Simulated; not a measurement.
# Br6Ti2O6YbSr2Re, PBE: a self-consistent calculation at fixed positions

Program: an electronic-structure code (development build), plane waves with its own PAW datasets. The cell is a stack of two films. It was generated, and needn't be a real material.

## Input

Lengths are in Å, energies in eV and positions fractional. Keys for the starting density, mixing and convergence are left out.

```yaml
crystal:
  lattice:
    - [6.113351, 0.002953, 0.110229]
    - [-3.059229, -5.303572, -0.039409]
    - [0.214323, -0.035261, 12.197302]
  atoms:
    - { symbol: Br, position: [0.481203, 0.030025, 0.425829] }
    - { symbol: Br, position: [0.106755, 0.364172, 0.435254] }
    - { symbol: Br, position: [0.817407, 0.720531, 0.439793] }
    - { symbol: Br, position: [0.463826, 0.717389, 0.150486] }
    - { symbol: Br, position: [0.806418, 0.355406, 0.159487] }
    - { symbol: Br, position: [0.116541, 0.017349, 0.162531] }
    - { symbol: Ti, position: [0.114247, 0.688833, 0.293534] }
    - { symbol: Ti, position: [0.80869, 0.04614, 0.283187] }
    - { symbol: O, position: [0.658293, 0.377737, 0.66632] }
    - { symbol: O, position: [0.326364, 0.211469, 0.841803] }
    - { symbol: O, position: [0.306441, 0.693649, 0.848848] }
    - { symbol: O, position: [0.639433, 0.848622, 0.667857] }
    - { symbol: O, position: [0.162685, 0.397031, 0.660675] }
    - { symbol: O, position: [0.846152, 0.724358, 0.850096] }
    - { symbol: Yb, position: [0.467759, 0.546482, 0.754673] }
    - { symbol: Sr, position: [0.130546, 0.872651, 0.656956] }
    - { symbol: Sr, position: [0.805146, 0.175977, 0.842976] }
    - { symbol: Re, position: [0.122873, 0.879891, 0.929956] }
kpoints:
  mp_grid: { grid: [4, 4, 2], shift: [0.0, 0.5, 0.0] }
magnetization:
  spin_polarized: false
scf:
  occupations: { method: fermi_dirac }
  lower_state_search: "off"
hamiltonian:
  pseudopotentials: { kind: paw }
  xc: pbe
basis:
  ecutwfc: 420
```

## Result

- Free energy: -56860.7377 eV per cell, -3158.9299 eV per atom (its zero depends on the PAW datasets)
- Energy extrapolated to zero smearing: -56860.3574 eV per cell
- Valence electrons: 161
- k-points at the start of the run: 16
- Spin: not polarised

Electrons near each atom are the smooth valence density's integral over a sphere (radii in Å: Br 1.40, Ti 1.40, O 0.95, Yb 1.40, Sr 1.40, Re 1.40). The spheres may overlap, only waves up to 11 Å⁻¹ are summed, and the values aren't ionic charges.

| Atom | Electrons |
|---|---|
| Br 1 | 6.09 |
| Br 2 | 6.04 |
| Br 3 | 6.08 |
| Br 4 | 6.11 |
| Br 5 | 6.17 |
| Br 6 | 6.18 |
| Ti 7 | 10.75 |
| Ti 8 | 10.88 |
| O 9 | 5.44 |
| O 10 | 5.59 |
| O 11 | 5.60 |
| O 12 | 5.58 |
| O 13 | 5.52 |
| O 14 | 5.71 |
| Yb 15 | 23.01 |
| Sr 16 | 7.92 |
| Sr 17 | 7.93 |
| Re 18 | 13.77 |

Long-wave Fourier components of the smooth valence density, as its integral over the cell times exp(-iG·r), in electrons:

| h k l | d, Å | Re | Im |
|---|---|---|---|
| 0 0 1 | 12.191 | 1.75 | 27.9 |
| 0 0 2 | 6.096 | -47.2 | 18.2 |
| 0 1 0 | 5.302 | -2.23 | 22.3 |
| 1 -1 0 | 5.297 | 8.39 | 4.31 |
| 1 0 0 | 5.292 | 3.18 | -8.48 |
| 1 0 1 | 4.915 | 13.1 | -32.7 |
| 1 -1 1 | 4.909 | 3.69 | 17.2 |
| 0 1 1 | 4.873 | 2.76 | -17.1 |
| 0 1 -1 | 4.852 | 10.8 | 25.8 |
| 1 -1 -1 | 4.809 | 1.52 | -35.5 |
| 1 0 -1 | 4.795 | -7.22 | 18.7 |
| 1 0 2 | 4.065 | 19.4 | 5.77 |
| 0 0 3 | 4.064 | -3.39 | -3.65 |
| 1 -1 2 | 4.055 | -5.59 | -23.4 |

This state isn't known to be the ground state.
